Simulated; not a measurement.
# Cu2Y2Ce2, PBE: a self-consistent calculation at fixed positions

Program: an electronic-structure code (development build), plane waves with its own PAW datasets. The cell is a known structure type with other elements put in, then strained and with its atoms displaced. It was generated, and needn't be a real material.

## Input

Lengths are in Å, energies in eV and positions fractional. Keys for the starting density, mixing and convergence are left out.

```yaml
crystal:
  lattice:
    - [2.253984, 3.933858, 0.013109]
    - [-2.345096, 3.986461, 0.006481]
    - [0.012202, 0.020819, 8.395676]
  atoms:
    - { symbol: Cu, position: [0.334992, 0.33009, 0.248769] }
    - { symbol: Cu, position: [0.663822, 0.660026, 0.751552] }
    - { symbol: "Y", position: [0.325121, 0.33544, 0.751947] }
    - { symbol: "Y", position: [0.67477, 0.668666, 0.257268] }
    - { symbol: Ce, position: [0.00685, 0.996632, 0.986263] }
    - { symbol: Ce, position: [0.988663, 0.01709, 0.497095] }
kpoints:
  mp_grid: { grid: [5, 5, 2], shift: [0.0, 0.5, 0.0] }
magnetization:
  spin_polarized: false
scf:
  occupations: { method: fermi_dirac }
  lower_state_search: "off"
hamiltonian:
  pseudopotentials: { kind: paw }
  xc: pbe
basis:
  ecutwfc: 420
```

## Result

- Free energy: -34097.6793 eV per cell, -5682.9465 eV per atom (its zero depends on the PAW datasets)
- Energy extrapolated to zero smearing: -34097.3697 eV per cell
- Valence electrons: 84
- k-points at the start of the run: 26
- Spin: not polarised

Electrons near each atom are the smooth valence density's integral over a sphere (radii in Å: Cu 1.40, Y 1.40, Ce 1.40). The spheres may overlap, only waves up to 11 Å⁻¹ are summed, and the values aren't ionic charges.

| Atom | Electrons |
|---|---|
| Cu 1 | 18.55 |
| Cu 2 | 18.58 |
| Y 3 | 9.13 |
| Y 4 | 9.09 |
| Ce 5 | 9.30 |
| Ce 6 | 9.31 |

Long-wave Fourier components of the smooth valence density, as its integral over the cell times exp(-iG·r), in electrons:

| h k l | d, Å | Re | Im |
|---|---|---|---|
| 0 0 1 | 8.396 | -0.05 | 0.73 |
| 0 0 2 | 4.198 | -33.4 | 2.37 |
| 0 1 0 | 4.017 | -10.0 | -1.02 |
| 1 1 0 | 3.959 | -9.62 | -0.83 |
| 1 0 0 | 3.937 | -9.54 | 0.11 |
| 0 1 -1 | 3.623 | 16.1 | 1.06 |
| 0 1 1 | 3.623 | -16.2 | -0.11 |
| 1 1 1 | 3.588 | 17.0 | 1.85 |
| 1 1 -1 | 3.574 | -17.0 | -1.14 |
| 1 0 1 | 3.572 | -15.8 | -0.67 |
| 1 0 -1 | 3.558 | 15.7 | -1.26 |
| 0 1 -2 | 2.902 | 28.6 | -0.50 |
| 0 1 2 | 2.902 | 27.2 | 0.60 |
| 1 1 2 | 2.888 | 28.1 | 0.70 |

This state isn't known to be the ground state.
